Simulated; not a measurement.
# Cr2O4, PBE: a self-consistent calculation at fixed positions

Program: an electronic-structure code (development build), plane waves with its own PAW datasets. The cell is a known structure type with other elements put in, at an estimated volume. It was generated, and needn't be a real material.

## Input

Lengths are in Å, energies in eV and positions fractional. Keys for the starting density, mixing and convergence are left out.

```yaml
crystal:
  lattice:
    - [4.46418591, 0.0, 0.0]
    - [0.0, 4.46418591, 0.0]
    - [0.0, 0.0, 2.93454009]
  atoms:
    - { symbol: Cr, position: [0.0, 0.0, 0.0], spin: 3.0 }
    - { symbol: Cr, position: [0.5, 0.5, 0.5], spin: 3.0 }
    - { symbol: O, position: [0.304, 0.304, 0.0] }
    - { symbol: O, position: [0.696, 0.696, 0.0] }
    - { symbol: O, position: [0.804, 0.196, 0.5] }
    - { symbol: O, position: [0.196, 0.804, 0.5] }
kpoints:
  mp_grid: { grid: [4, 4, 6], shift: [0.5, 0.5, 0.0] }
magnetization:
  spin_polarized: true
scf:
  occupations: { method: fermi_dirac, width: 0.0987 }
hamiltonian:
  pseudopotentials: { kind: paw }
  xc: pbe
basis:
  ecutwfc: 420
```

## Result

- Free energy: -9026.8114 eV per cell, -1504.4686 eV per atom (its zero depends on the PAW datasets)
- Energy extrapolated to zero smearing: -9026.7833 eV per cell
- Valence electrons: 52
- k-points at the start of the run: 12
- Spin: collinear
- Total spin moment of the cell: about 4.0 μB

Electrons near each atom are the smooth valence density's integral over a sphere (radii in Å: Cr 1.40, O 0.95). The spheres may overlap, only waves up to 11 Å⁻¹ are summed, and the values aren't ionic charges. The spin moments are the program's own, from other spheres that don't overlap.

| Atom | Electrons | Spin moment, μB |
|---|---|---|
| Cr 1 | 14.53 | 1.76 |
| Cr 2 | 14.53 | 1.76 |
| O 3 | 5.72 | -0.07 |
| O 4 | 5.72 | -0.07 |
| O 5 | 5.72 | -0.07 |
| O 6 | 5.72 | -0.07 |

Long-wave Fourier components of the smooth valence density, as its integral over the cell times exp(-iG·r), in electrons:

| h k l | d, Å | Re | Im |
|---|---|---|---|
| 1 1 0 | 3.157 | 21.0 | 0.00 |
| 1 -1 0 | 3.157 | 21.0 | 0.00 |
| 0 1 1 | 2.452 | 10.8 | 0.00 |
| 0 1 -1 | 2.452 | 10.8 | 0.00 |
| 1 0 1 | 2.452 | 10.8 | 0.00 |
| 1 0 -1 | 2.452 | 10.8 | 0.00 |
| 0 2 0 | 2.232 | 3.99 | 0.00 |
| 2 0 0 | 2.232 | 3.99 | 0.00 |
| 1 1 1 | 2.149 | -11.8 | 0.00 |
| 1 1 -1 | 2.149 | -11.8 | 0.00 |
| 1 -1 1 | 2.149 | 11.8 | 0.00 |
| 1 -1 -1 | 2.149 | 11.8 | 0.00 |
| 1 2 0 | 1.996 | 7.17 | 0.00 |
| 1 -2 0 | 1.996 | -7.17 | 0.00 |

This state isn't known to be the ground state.
